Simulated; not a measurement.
# Cr8Br4, a composed functional: a self-consistent calculation at fixed positions

Program: an electronic-structure code (development build), plane waves with its own PAW datasets. The cell is a known structure type with other elements put in, then strained and with its atoms displaced. It was generated, and needn't be a real material.

## Input

Lengths are in Å, energies in eV and positions fractional. Keys for the starting density, mixing and convergence are left out.

```yaml
crystal:
  lattice:
    - [5.498478, -0.113809, 0.192288]
    - [-2.847801, 5.013267, -0.173749]
    - [0.312098, -0.145445, 8.861129]
  atoms:
    - { symbol: Cr, position: [0.84831, 0.687333, 0.291491] }
    - { symbol: Cr, position: [0.179428, 0.839755, 0.728308] }
    - { symbol: Cr, position: [0.321834, 0.128987, 0.220396] }
    - { symbol: Cr, position: [0.235239, 0.374934, 0.750986] }
    - { symbol: Cr, position: [0.813496, 0.179495, 0.266052] }
    - { symbol: Cr, position: [0.676936, 0.947187, 0.742779] }
    - { symbol: Cr, position: [0.957778, 0.938588, 0.994216] }
    - { symbol: Cr, position: [0.027566, 0.992892, 0.528528] }
    - { symbol: Br, position: [0.293749, 0.666001, 0.055384] }
    - { symbol: Br, position: [0.660604, 0.336614, 0.565043] }
    - { symbol: Br, position: [0.367024, 0.70223, 0.413884] }
    - { symbol: Br, position: [0.589142, 0.244923, 0.927362] }
kpoints:
  mp_grid: { grid: [4, 4, 2], shift: [0.5, 0.0, 0.0] }
magnetization:
  spin_polarized: false
scf:
  occupations: { method: fermi_dirac, width: 0.0272 }
  lower_state_search: "off"
hamiltonian:
  pseudopotentials: { kind: paw }
  xc: { exchange: { rpbe: 0.15, pbe: 0.85 }, correlation: lyp }
basis:
  ecutwfc: 420
```

## Result

- Free energy: -38151.8021 eV per cell, -3179.3168 eV per atom (its zero depends on the PAW datasets)
- Energy extrapolated to zero smearing: -38151.7687 eV per cell
- Valence electrons: 140
- k-points at the start of the run: 16
- Spin: not polarised

Electrons near each atom are the smooth valence density's integral over a sphere (radii in Å: Cr 1.40, Br 1.40). The spheres may overlap, only waves up to 11 Å⁻¹ are summed, and the values aren't ionic charges.

| Atom | Electrons |
|---|---|
| Cr 1 | 13.05 |
| Cr 2 | 13.19 |
| Cr 3 | 13.04 |
| Cr 4 | 12.94 |
| Cr 5 | 12.93 |
| Cr 6 | 13.24 |
| Cr 7 | 12.93 |
| Cr 8 | 13.23 |
| Br 9 | 6.01 |
| Br 10 | 6.03 |
| Br 11 | 6.01 |
| Br 12 | 6.10 |

Long-wave Fourier components of the smooth valence density, as its integral over the cell times exp(-iG·r), in electrons:

| h k l | d, Å | Re | Im |
|---|---|---|---|
| 0 0 1 | 8.842 | -4.03 | 3.36 |
| 0 1 0 | 4.952 | 34.4 | 2.02 |
| 1 -1 0 | 4.879 | 14.7 | -6.07 |
| 1 0 0 | 4.721 | 18.8 | -2.47 |
| 0 0 2 | 4.421 | -31.8 | -2.04 |
| 1 -1 1 | 4.417 | -15.2 | 2.02 |
| 0 1 -1 | 4.377 | 7.76 | -4.95 |
| 0 1 1 | 4.266 | -5.19 | 1.89 |
| 1 0 1 | 4.245 | 11.6 | -5.32 |
| 1 -1 -1 | 4.141 | 14.6 | 1.29 |
| 1 0 -1 | 4.088 | -18.0 | 1.16 |
| 1 -1 2 | 3.408 | 9.05 | -5.94 |
| 0 1 -2 | 3.348 | 3.96 | 14.4 |
| 1 0 2 | 3.302 | -2.10 | 1.67 |

This state isn't known to be the ground state.
